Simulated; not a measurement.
# BCeRh3, r2SCAN: a self-consistent calculation at fixed positions

Program: an electronic-structure code (development build), plane waves with its own PAW datasets. The cell matches entry 1511033 of the Crystallography Open Database, at 1.011 times its volume per atom.

## Input

Lengths are in Å, energies in eV and positions fractional. Keys for the starting density, mixing and convergence are left out.

```yaml
crystal:
  lattice:
    - [4.228754, 0.0, 0.0]
    - [0.0, 4.228754, 0.0]
    - [0.0, 0.0, 4.228754]
  atoms:
    - { symbol: B, position: [0.5, 0.5, 0.5] }
    - { symbol: Ce, position: [0.0, 0.0, 0.0] }
    - { symbol: Rh, position: [0.0, 0.5, 0.5] }
    - { symbol: Rh, position: [0.5, 0.0, 0.5] }
    - { symbol: Rh, position: [0.5, 0.5, 0.0] }
kpoints:
  mp_grid: { grid: [4, 4, 4], shift: [0.5, 0.5, 0.5] }
magnetization:
  spin_polarized: false
scf:
  occupations: { method: fermi_dirac }
  lower_state_search: standard
hamiltonian:
  pseudopotentials: { kind: paw }
  xc: r2scan
basis:
  ecutwfc: 500
```

## Result

- Free energy: -25996.1319 eV per cell, -5199.2264 eV per atom (its zero depends on the PAW datasets)
- Energy extrapolated to zero smearing: -25996.0595 eV per cell
- Valence electrons: 66
- k-points at the start of the run: 4
- Spin: not polarised

Electrons near each atom are the smooth valence density's integral over a sphere (radii in Å: B 1.15, Ce 1.40, Rh 1.40). The spheres may overlap, only waves up to 11 Å⁻¹ are summed, and the values aren't ionic charges.

| Atom | Electrons |
|---|---|
| B 1 | 3.31 |
| Ce 2 | 9.38 |
| Rh 3 | 16.50 |
| Rh 4 | 16.50 |
| Rh 5 | 16.50 |

Long-wave Fourier components of the smooth valence density, as its integral over the cell times exp(-iG·r), in electrons:

| h k l | d, Å | Re | Im |
|---|---|---|---|
| 0 0 1 | 4.229 | -8.22 | 0.00 |
| 0 1 0 | 4.229 | -8.22 | 0.00 |
| 1 0 0 | 4.229 | -8.22 | 0.00 |
| 0 1 1 | 2.990 | -4.94 | 0.00 |
| 0 1 -1 | 2.990 | -4.94 | 0.00 |
| 1 0 1 | 2.990 | -4.94 | 0.00 |
| 1 0 -1 | 2.990 | -4.94 | 0.00 |
| 1 1 0 | 2.990 | -4.94 | 0.00 |
| 1 -1 0 | 2.990 | -4.94 | 0.00 |
| 1 1 1 | 2.442 | 28.1 | 0.00 |
| 1 1 -1 | 2.442 | 28.1 | 0.00 |
| 1 -1 1 | 2.442 | 28.1 | 0.00 |
| 1 -1 -1 | 2.442 | 28.1 | 0.00 |
| 0 0 2 | 2.114 | 24.1 | 0.00 |

This state isn't known to be the ground state.
